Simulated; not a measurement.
# Li6Au2, RPBE with spin-orbit coupling: a self-consistent calculation at fixed positions

Program: an electronic-structure code (development build), plane waves with its own PAW datasets. The cell is a known structure type with other elements put in, at an estimated volume. It was generated, and needn't be a real material.

## Input

Lengths are in Å, energies in eV and positions fractional. Keys for the starting density, mixing and convergence are left out.

```yaml
crystal:
  lattice:
    - [4.889858, 0.0, 0.0]
    - [0.0, 4.889858, 0.0]
    - [0.0, 0.0, 4.889858]
  atoms:
    - { symbol: Li, position: [0.25, 0.0, 0.5] }
    - { symbol: Li, position: [0.5, 0.75, 0.0] }
    - { symbol: Li, position: [0.75, 0.0, 0.5] }
    - { symbol: Li, position: [0.5, 0.25, 0.0] }
    - { symbol: Li, position: [0.0, 0.5, 0.75] }
    - { symbol: Li, position: [0.0, 0.5, 0.25] }
    - { symbol: Au, position: [0.0, 0.0, 0.0] }
    - { symbol: Au, position: [0.5, 0.5, 0.5] }
kpoints:
  mp_grid: { grid: [4, 4, 4], shift: [0.0, 0.0, 0.0] }
magnetization:
  noncollinear: true
  spin_orbit: true
scf:
  occupations: { method: cold, width: 0.1304 }
hamiltonian:
  pseudopotentials: { kind: paw_fr }
  xc: rpbe
basis:
  ecutwfc: 420
```

## Result

- Free energy: -27637.2967 eV per cell, -3454.6621 eV per atom (its zero depends on the PAW datasets)
- Energy extrapolated to zero smearing: -27637.2885 eV per cell
- Valence electrons: 56
- k-points at the start of the run: 10
- Spin: spinor wavefunctions, with every site's spin moment under 0.01 μB

Electrons near each atom are the smooth valence density's integral over a sphere (radii in Å: Li 1.40, Au 1.40). The spheres may overlap, only waves up to 11 Å⁻¹ are summed, and the values aren't ionic charges.

| Atom | Electrons |
|---|---|
| Li 1 | 2.84 |
| Li 2 | 2.84 |
| Li 3 | 2.84 |
| Li 4 | 2.84 |
| Li 5 | 2.84 |
| Li 6 | 2.84 |
| Au 7 | 17.88 |
| Au 8 | 17.88 |

Long-wave Fourier components of the smooth valence density, as its integral over the cell times exp(-iG·r), in electrons:

| h k l | d, Å | Re | Im |
|---|---|---|---|
| 0 1 1 | 3.458 | 22.2 | 0.00 |
| 0 1 -1 | 3.458 | 22.2 | 0.00 |
| 1 0 1 | 3.458 | 22.2 | 0.00 |
| 1 0 -1 | 3.458 | 22.2 | 0.00 |
| 1 1 0 | 3.458 | 22.2 | 0.00 |
| 1 -1 0 | 3.458 | 22.2 | 0.00 |
| 0 0 2 | 2.445 | 21.9 | 0.00 |
| 0 2 0 | 2.445 | 21.9 | 0.00 |
| 2 0 0 | 2.445 | 21.9 | 0.00 |
| 0 1 2 | 2.187 | 6.25 | 0.00 |
| 0 1 -2 | 2.187 | 6.25 | 0.00 |
| 0 2 1 | 2.187 | -6.25 | 0.00 |
| 0 2 -1 | 2.187 | -6.25 | 0.00 |
| 1 0 2 | 2.187 | -6.25 | 0.00 |

This state isn't known to be the ground state.
